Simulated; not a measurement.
# Au4Hg2Se6, RPBE: a self-consistent calculation at fixed positions

Program: an electronic-structure code (development build), plane waves with its own PAW datasets. The cell is a known structure type with other elements put in, at an estimated volume. It was generated, and needn't be a real material.

## Input

Lengths are in Å, energies in eV and positions fractional. Keys for the starting density, mixing and convergence are left out.

```yaml
crystal:
  lattice:
    - [7.374043, 0.0, 0.0]
    - [0.0, 7.374043, 0.0]
    - [0.0, 0.0, 5.314486]
  atoms:
    - { symbol: Au, position: [0.0, 0.0, 0.0] }
    - { symbol: Au, position: [0.5, 0.0, 0.0] }
    - { symbol: Au, position: [0.0, 0.5, 0.0] }
    - { symbol: Au, position: [0.5, 0.5, 0.0] }
    - { symbol: Hg, position: [0.33333, 0.66667, 0.3507] }
    - { symbol: Hg, position: [0.66667, 0.33333, 0.6493] }
    - { symbol: Se, position: [0.8196, 0.1804, 0.2492] }
    - { symbol: Se, position: [0.8196, 0.6392, 0.2492] }
    - { symbol: Se, position: [0.3608, 0.1804, 0.2492] }
    - { symbol: Se, position: [0.1804, 0.8196, 0.7508] }
    - { symbol: Se, position: [0.6392, 0.8196, 0.7508] }
    - { symbol: Se, position: [0.1804, 0.3608, 0.7508] }
kpoints:
  mp_grid: { grid: [3, 3, 4], shift: [0.5, 0.5, 0.5] }
magnetization:
  spin_polarized: false
scf:
  occupations: { method: fermi_dirac }
  lower_state_search: "off"
hamiltonian:
  pseudopotentials: { kind: paw }
  xc: rpbe
basis:
  ecutwfc: 420
```

## Result

- Free energy: -113153.4516 eV per cell, -9429.4543 eV per atom (its zero depends on the PAW datasets)
- Energy extrapolated to zero smearing: -113153.2935 eV per cell
- Valence electrons: 212
- k-points at the start of the run: 12
- Spin: not polarised

Electrons near each atom are the smooth valence density's integral over a sphere (radii in Å: Au 1.40, Hg 1.40, Se 1.40). The spheres may overlap, only waves up to 11 Å⁻¹ are summed, and the values aren't ionic charges.

| Atom | Electrons |
|---|---|
| Au 1 | 17.98 |
| Au 2 | 18.39 |
| Au 3 | 18.39 |
| Au 4 | 17.81 |
| Hg 5 | 18.58 |
| Hg 6 | 18.58 |
| Se 7 | 15.03 |
| Se 8 | 15.24 |
| Se 9 | 15.24 |
| Se 10 | 15.03 |
| Se 11 | 15.24 |
| Se 12 | 15.24 |

Long-wave Fourier components of the smooth valence density, as its integral over the cell times exp(-iG·r), in electrons:

| h k l | d, Å | Re | Im |
|---|---|---|---|
| 0 1 0 | 7.374 | -12.2 | 0.00 |
| 1 0 0 | 7.374 | -12.2 | 0.00 |
| 0 0 1 | 5.314 | 44.6 | 0.00 |
| 1 1 0 | 5.214 | 7.90 | 0.00 |
| 1 -1 0 | 5.214 | -11.0 | 0.00 |
| 0 1 1 | 4.311 | 3.93 | 0.00 |
| 0 1 -1 | 4.311 | 14.6 | 0.00 |
| 1 0 1 | 4.311 | 14.6 | 0.00 |
| 1 0 -1 | 4.311 | 3.93 | 0.00 |
| 1 1 1 | 3.722 | -17.2 | 0.00 |
| 1 1 -1 | 3.722 | -17.2 | 0.00 |
| 1 -1 1 | 3.722 | 3.26 | 0.00 |
| 1 -1 -1 | 3.722 | 13.7 | 0.00 |
| 0 2 0 | 3.687 | 4.46 | 0.00 |

This state isn't known to be the ground state.
